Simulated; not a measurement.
# YCl6LiCs2, a composed functional: a self-consistent calculation at fixed positions

Program: an electronic-structure code (development build), plane waves with its own PAW datasets. The cell is strained, with displaced atoms. It was generated, and needn't be a real material.

## Input

Lengths are in Å, energies in eV and positions fractional. Keys for the starting density, mixing and convergence are left out.

```yaml
crystal:
  lattice:
    - [-0.022534, 5.499406, 5.29786]
    - [5.302013, 0.083222, 5.192103]
    - [5.384639, 5.476276, 0.000596]
  atoms:
    - { symbol: "Y", position: [0.985898, 0.000959, 0.990097] }
    - { symbol: Cl, position: [0.741315, 0.258218, 0.262978] }
    - { symbol: Cl, position: [0.263978, 0.733315, 0.248772] }
    - { symbol: Cl, position: [0.29784, 0.69638, 0.767787] }
    - { symbol: Cl, position: [0.758733, 0.271173, 0.730162] }
    - { symbol: Cl, position: [0.252508, 0.264667, 0.697617] }
    - { symbol: Cl, position: [0.735657, 0.777774, 0.23313] }
    - { symbol: Li, position: [0.506955, 0.473226, 0.526443] }
    - { symbol: Cs, position: [0.266755, 0.223332, 0.226093] }
    - { symbol: Cs, position: [0.728846, 0.762726, 0.748734] }
kpoints:
  mp_grid: { grid: [3, 3, 3], shift: [0.5, 0.0, 0.5] }
magnetization:
  spin_polarized: false
scf:
  occupations: { method: fermi_dirac }
  lower_state_search: "off"
hamiltonian:
  pseudopotentials: { kind: paw }
  xc: { exchange: pbe, correlation: none }
basis:
  ecutwfc: 420
```

## Result

- Free energy: -21566.8062 eV per cell, -2156.6806 eV per atom (its zero depends on the PAW datasets)
- Energy extrapolated to zero smearing: -21566.8062 eV per cell
- Valence electrons: 74
- k-points at the start of the run: 14
- Spin: not polarised

Electrons near each atom are the smooth valence density's integral over a sphere (radii in Å: Y 1.40, Cl 1.28, Li 1.40, Cs 1.40). The spheres may overlap, only waves up to 11 Å⁻¹ are summed, and the values aren't ionic charges.

| Atom | Electrons |
|---|---|
| Y 1 | 8.69 |
| Cl 2 | 6.20 |
| Cl 3 | 6.19 |
| Cl 4 | 6.22 |
| Cl 5 | 6.24 |
| Cl 6 | 6.22 |
| Cl 7 | 6.26 |
| Li 8 | 2.58 |
| Cs 9 | 6.66 |
| Cs 10 | 6.66 |

Long-wave Fourier components of the smooth valence density, as its integral over the cell times exp(-iG·r), in electrons:

| h k l | d, Å | Re | Im |
|---|---|---|---|
| 1 0 0 | 6.233 | 1.61 | 0.99 |
| 0 0 1 | 6.196 | 5.29 | 0.62 |
| 1 1 1 | 6.195 | 6.83 | 1.22 |
| 0 1 0 | 6.069 | 4.52 | -0.76 |
| 1 0 1 | 5.445 | 8.79 | 0.09 |
| 0 1 1 | 5.354 | 9.96 | 0.03 |
| 1 1 0 | 5.243 | 9.62 | 0.64 |
| 1 1 2 | 3.840 | 6.90 | 7.02 |
| 2 1 1 | 3.815 | 7.45 | 0.23 |
| 1 -1 0 | 3.796 | 8.32 | 4.32 |
| 1 0 -1 | 3.784 | 7.90 | 0.53 |
| 0 1 -1 | 3.740 | 7.87 | 5.94 |
| 1 2 1 | 3.709 | 7.47 | 1.87 |
| 2 1 2 | 3.289 | 6.66 | 2.23 |

This state isn't known to be the ground state.
